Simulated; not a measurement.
# Te4, PBE: a self-consistent calculation at fixed positions

Program: an electronic-structure code (development build), plane waves with its own PAW datasets. The cell is a known structure type with other elements put in, at an estimated volume. It was generated, and needn't be a real material.

## Input

Lengths are in Å, energies in eV and positions fractional. Keys for the starting density, mixing and convergence are left out.

```yaml
crystal:
  lattice:
    - [4.030029, 2.403363, 0.0]
    - [4.030029, -2.403363, 0.0]
    - [2.250969, 0.0, -10.43414]
  atoms:
    - { symbol: Te, position: [0.0504, 0.0504, 0.9004] }
    - { symbol: Te, position: [0.9496, 0.9496, 0.0996] }
    - { symbol: Te, position: [0.505, 0.505, 0.4] }
    - { symbol: Te, position: [0.495, 0.495, 0.6] }
kpoints:
  mp_grid: { grid: [5, 5, 2], shift: [0.5, 0.5, 0.0] }
magnetization:
  spin_polarized: false
scf:
  occupations: { method: fermi_dirac }
  lower_state_search: "off"
hamiltonian:
  pseudopotentials: { kind: paw }
  xc: pbe
basis:
  ecutwfc: 420
```

## Result

- Free energy: -27911.6635 eV per cell, -6977.9159 eV per atom (its zero depends on the PAW datasets)
- Energy extrapolated to zero smearing: -27911.5758 eV per cell
- Valence electrons: 64
- k-points at the start of the run: 18
- Spin: not polarised

Electrons near each atom are the smooth valence density's integral over a sphere (radii in Å: Te 1.40). The spheres may overlap, only waves up to 11 Å⁻¹ are summed, and the values aren't ionic charges.

| Atom | Electrons |
|---|---|
| Te 1 | 14.52 |
| Te 2 | 14.52 |
| Te 3 | 14.50 |
| Te 4 | 14.50 |

Long-wave Fourier components of the smooth valence density, as its integral over the cell times exp(-iG·r), in electrons:

| h k l | d, Å | Re | Im |
|---|---|---|---|
| 0 0 1 | 10.434 | 0.04 | 0.00 |
| 0 0 2 | 5.217 | 16.1 | 0.00 |
| 0 1 0 | 4.103 | -1.14 | 0.00 |
| 1 0 0 | 4.103 | -1.14 | 0.00 |
| 1 1 1 | 3.973 | 3.55 | 0.00 |
| 0 1 1 | 3.970 | 40.7 | 0.00 |
| 1 0 1 | 3.970 | 40.7 | 0.00 |
| 1 1 0 | 3.939 | 41.1 | 0.00 |
| 0 1 -1 | 3.683 | 30.2 | 0.00 |
| 1 0 -1 | 3.683 | 30.2 | 0.00 |
| 1 1 2 | 3.521 | 25.2 | 0.00 |
| 0 0 3 | 3.478 | 0.15 | 0.00 |
| 1 1 -1 | 3.453 | -9.66 | 0.00 |
| 0 1 2 | 3.413 | 5.28 | 0.00 |

This state isn't known to be the ground state.
